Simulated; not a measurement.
# Zr10As6, r2SCAN: a self-consistent calculation at fixed positions

Program: an electronic-structure code (development build), plane waves with its own PAW datasets. The cell is a known structure type with other elements put in, at an estimated volume. It was generated, and needn't be a real material.

## Input

Lengths are in Å, energies in eV and positions fractional. Keys for the starting density, mixing and convergence are left out.

```yaml
crystal:
  lattice:
    - [8.015607, 0.0, 0.0]
    - [-4.007804, 6.941722, 0.0]
    - [0.0, 0.0, 6.138238]
  atoms:
    - { symbol: Zr, position: [0.25381, 0.0, 0.25] }
    - { symbol: Zr, position: [0.25381, 0.25381, 0.75] }
    - { symbol: Zr, position: [0.0, 0.25381, 0.25] }
    - { symbol: Zr, position: [0.74619, 0.0, 0.75] }
    - { symbol: Zr, position: [0.74619, 0.74619, 0.25] }
    - { symbol: Zr, position: [0.0, 0.74619, 0.75] }
    - { symbol: Zr, position: [0.3333, 0.6667, 0.0] }
    - { symbol: Zr, position: [0.6666, 0.3333, 0.5] }
    - { symbol: Zr, position: [0.6667, 0.3333, 0.0] }
    - { symbol: Zr, position: [0.3334, 0.6667, 0.5] }
    - { symbol: As, position: [0.6104, 0.0, 0.25] }
    - { symbol: As, position: [0.6104, 0.6104, 0.75] }
    - { symbol: As, position: [0.0, 0.6104, 0.25] }
    - { symbol: As, position: [0.3896, 0.0, 0.75] }
    - { symbol: As, position: [0.3896, 0.3896, 0.25] }
    - { symbol: As, position: [0.0, 0.3896, 0.75] }
kpoints:
  mp_grid: { grid: [3, 3, 3], shift: [0.0, 0.0, 0.0] }
magnetization:
  spin_polarized: false
scf:
  occupations: { method: fermi_dirac, width: 0.1024 }
  lower_state_search: "off"
hamiltonian:
  pseudopotentials: { kind: paw }
  xc: r2scan
basis:
  ecutwfc: 500
```

## Result

- Free energy: -71153.3372 eV per cell, -4447.0836 eV per atom (its zero depends on the PAW datasets)
- Energy extrapolated to zero smearing: -71153.0855 eV per cell
- Valence electrons: 210
- k-points at the start of the run: 10
- Spin: not polarised

Electrons near each atom are the smooth valence density's integral over a sphere (radii in Å: Zr 1.40, As 1.40). The spheres may overlap, only waves up to 11 Å⁻¹ are summed, and the values aren't ionic charges.

| Atom | Electrons |
|---|---|
| Zr 1 | 9.91 |
| Zr 2 | 9.91 |
| Zr 3 | 9.91 |
| Zr 4 | 9.91 |
| Zr 5 | 9.91 |
| Zr 6 | 9.91 |
| Zr 7 | 10.06 |
| Zr 8 | 10.06 |
| Zr 9 | 10.06 |
| Zr 10 | 10.06 |
| As 11 | 14.30 |
| As 12 | 14.30 |
| As 13 | 14.30 |
| As 14 | 14.30 |
| As 15 | 14.30 |
| As 16 | 14.30 |

Long-wave Fourier components of the smooth valence density, as its integral over the cell times exp(-iG·r), in electrons:

| h k l | d, Å | Re | Im |
|---|---|---|---|
| 0 1 0 | 6.942 | -15.8 | 0.00 |
| 1 -1 0 | 6.942 | -15.8 | 0.00 |
| 1 0 0 | 6.942 | -15.8 | 0.00 |
| 1 1 0 | 4.008 | -16.8 | 0.00 |
| 1 -2 0 | 4.008 | -16.8 | 0.00 |
| 2 -1 0 | 4.008 | -16.8 | 0.00 |
| 0 2 0 | 3.471 | 2.48 | 0.00 |
| 2 -2 0 | 3.471 | 2.50 | 0.00 |
| 2 0 0 | 3.471 | 2.50 | 0.00 |
| 1 1 1 | 3.356 | 21.7 | 0.00 |
| 1 1 -1 | 3.356 | -21.7 | 0.00 |
| 1 -2 1 | 3.356 | 21.7 | 0.00 |
| 1 -2 -1 | 3.356 | -21.7 | 0.00 |
| 2 -1 1 | 3.356 | -21.7 | 0.00 |

This state isn't known to be the ground state.
